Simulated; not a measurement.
# Si2Al2Rb3, a composed functional: a self-consistent calculation at fixed positions

Program: an electronic-structure code (development build), plane waves with its own PAW datasets. The cell is a known structure type with other elements put in, at an estimated volume. It was generated, and needn't be a real material.

## Input

Lengths are in Å, energies in eV and positions fractional. Keys for the starting density, mixing and convergence are left out.

```yaml
crystal:
  lattice:
    - [0.0, 0.0, 5.137152]
    - [4.333307, 0.0, 0.0]
    - [2.166654, 10.109808, -2.568576]
  atoms:
    - { symbol: Si, position: [0.361, 0.639, 0.722] }
    - { symbol: Si, position: [0.639, 0.361, 0.278] }
    - { symbol: Al, position: [0.434, 0.066, 0.868] }
    - { symbol: Al, position: [0.566, 0.934, 0.132] }
    - { symbol: Rb, position: [0.0, 0.5, 0.0] }
    - { symbol: Rb, position: [0.185, 0.815, 0.37] }
    - { symbol: Rb, position: [0.815, 0.185, 0.63] }
kpoints:
  mp_grid: { grid: [4, 4, 2], shift: [0.0, 0.5, 0.5] }
magnetization:
  spin_polarized: false
scf:
  occupations: { method: gaussian, width: 0.0387 }
  lower_state_search: "off"
hamiltonian:
  pseudopotentials: { kind: paw }
  xc: { exchange: { b88: 0.11, slater: 0.89 }, correlation: lyp }
basis:
  ecutwfc: 420
```

## Result

- Free energy: -11642.8686 eV per cell, -1663.2669 eV per atom (its zero depends on the PAW datasets)
- Energy extrapolated to zero smearing: -11642.8658 eV per cell
- Valence electrons: 41
- k-points at the start of the run: 16
- Spin: not polarised

Electrons near each atom are the smooth valence density's integral over a sphere (radii in Å: Si 1.40, Al 1.40, Rb 1.40). The spheres may overlap, only waves up to 11 Å⁻¹ are summed, and the values aren't ionic charges.

| Atom | Electrons |
|---|---|
| Si 1 | 3.02 |
| Si 2 | 3.02 |
| Al 3 | 1.94 |
| Al 4 | 1.94 |
| Rb 5 | 7.47 |
| Rb 6 | 7.47 |
| Rb 7 | 7.47 |

Long-wave Fourier components of the smooth valence density, as its integral over the cell times exp(-iG·r), in electrons:

| h k l | d, Å | Re | Im |
|---|---|---|---|
| 0 0 1 | 10.110 | -0.76 | 0.00 |
| 0 0 2 | 5.055 | 0.30 | 0.00 |
| 1 0 0 | 4.979 | 5.13 | 0.00 |
| 1 0 -1 | 4.979 | 5.13 | 0.00 |
| 0 1 0 | 4.237 | -1.75 | 0.00 |
| 0 1 1 | 4.237 | -1.75 | 0.00 |
| 1 0 1 | 4.086 | -2.22 | 0.00 |
| 1 0 -2 | 4.086 | -2.22 | 0.00 |
| 0 1 2 | 3.645 | -11.4 | 0.00 |
| 0 1 -1 | 3.645 | -11.4 | 0.00 |
| 0 0 3 | 3.370 | 12.4 | 0.00 |
| 1 1 0 | 3.312 | 6.00 | 0.00 |
| 1 -1 -1 | 3.312 | 6.00 | 0.00 |
| 1 0 2 | 3.178 | 13.8 | 0.00 |

This state isn't known to be the ground state.
